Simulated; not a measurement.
# YRu2Ge2, PBEsol with spin-orbit coupling: a self-consistent calculation at fixed positions

Program: an electronic-structure code (development build), plane waves with its own PAW datasets. The cell is strained, with displaced atoms. It was generated, and needn't be a real material.

## Input

Lengths are in Å, energies in eV and positions fractional. Keys for the starting density, mixing and convergence are left out.

```yaml
crystal:
  lattice:
    - [-0.015468, 4.219934, 0.012188]
    - [4.246568, -0.015468, -0.025143]
    - [2.14482, 2.088044, -4.963609]
  atoms:
    - { symbol: "Y", position: [0.011853, 0.002071, 0.984305] }
    - { symbol: Ru, position: [0.744426, 0.245716, 0.501172] }
    - { symbol: Ru, position: [0.246499, 0.760508, 0.505652] }
    - { symbol: Ge, position: [0.381264, 0.374765, 0.243908] }
    - { symbol: Ge, position: [0.617207, 0.629458, 0.733846] }
kpoints:
  mp_grid: { grid: [5, 5, 4], shift: [0.0, 0.0, 0.5] }
magnetization:
  noncollinear: true
  spin_orbit: true
scf:
  occupations: { method: fermi_dirac, width: 0.0104 }
hamiltonian:
  pseudopotentials: { kind: paw_fr }
  xc: pbesol
basis:
  ecutwfc: 420
```

## Result

- Free energy: -23942.2172 eV per cell, -4788.4434 eV per atom (its zero depends on the PAW datasets)
- Energy extrapolated to zero smearing: -23942.2169 eV per cell
- Valence electrons: 71
- k-points at the start of the run: 50
- Spin: spinor wavefunctions, with every site's spin moment under 0.01 μB

Electrons near each atom are the smooth valence density's integral over a sphere (radii in Å: Y 1.40, Ru 1.40, Ge 1.40). The spheres may overlap, only waves up to 11 Å⁻¹ are summed, and the values aren't ionic charges.

| Atom | Electrons |
|---|---|
| Y 1 | 8.77 |
| Ru 2 | 15.38 |
| Ru 3 | 15.40 |
| Ge 4 | 13.45 |
| Ge 5 | 13.64 |

Long-wave Fourier components of the smooth valence density, as its integral over the cell times exp(-iG·r), in electrons:

| h k l | d, Å | Re | Im |
|---|---|---|---|
| 0 0 1 | 4.957 | -19.2 | 1.32 |
| 0 1 1 | 3.920 | -9.99 | -0.22 |
| 1 0 0 | 3.891 | -9.66 | -0.59 |
| 0 1 0 | 3.887 | -7.48 | 0.10 |
| 1 0 1 | 3.875 | -7.05 | -0.90 |
| 1 -1 0 | 3.004 | 5.19 | -0.91 |
| 1 1 1 | 2.982 | 5.19 | 1.49 |
| 0 1 2 | 2.623 | 18.7 | 2.39 |
| 1 0 -1 | 2.609 | 16.5 | -1.56 |
| 1 0 2 | 2.595 | 17.3 | 2.52 |
| 0 1 -1 | 2.593 | 16.8 | -1.57 |
| 1 -1 -1 | 2.583 | 21.2 | 0.45 |
| 1 1 2 | 2.560 | 18.9 | -0.32 |
| 1 -1 1 | 2.555 | 18.9 | 0.45 |

This state isn't known to be the ground state.
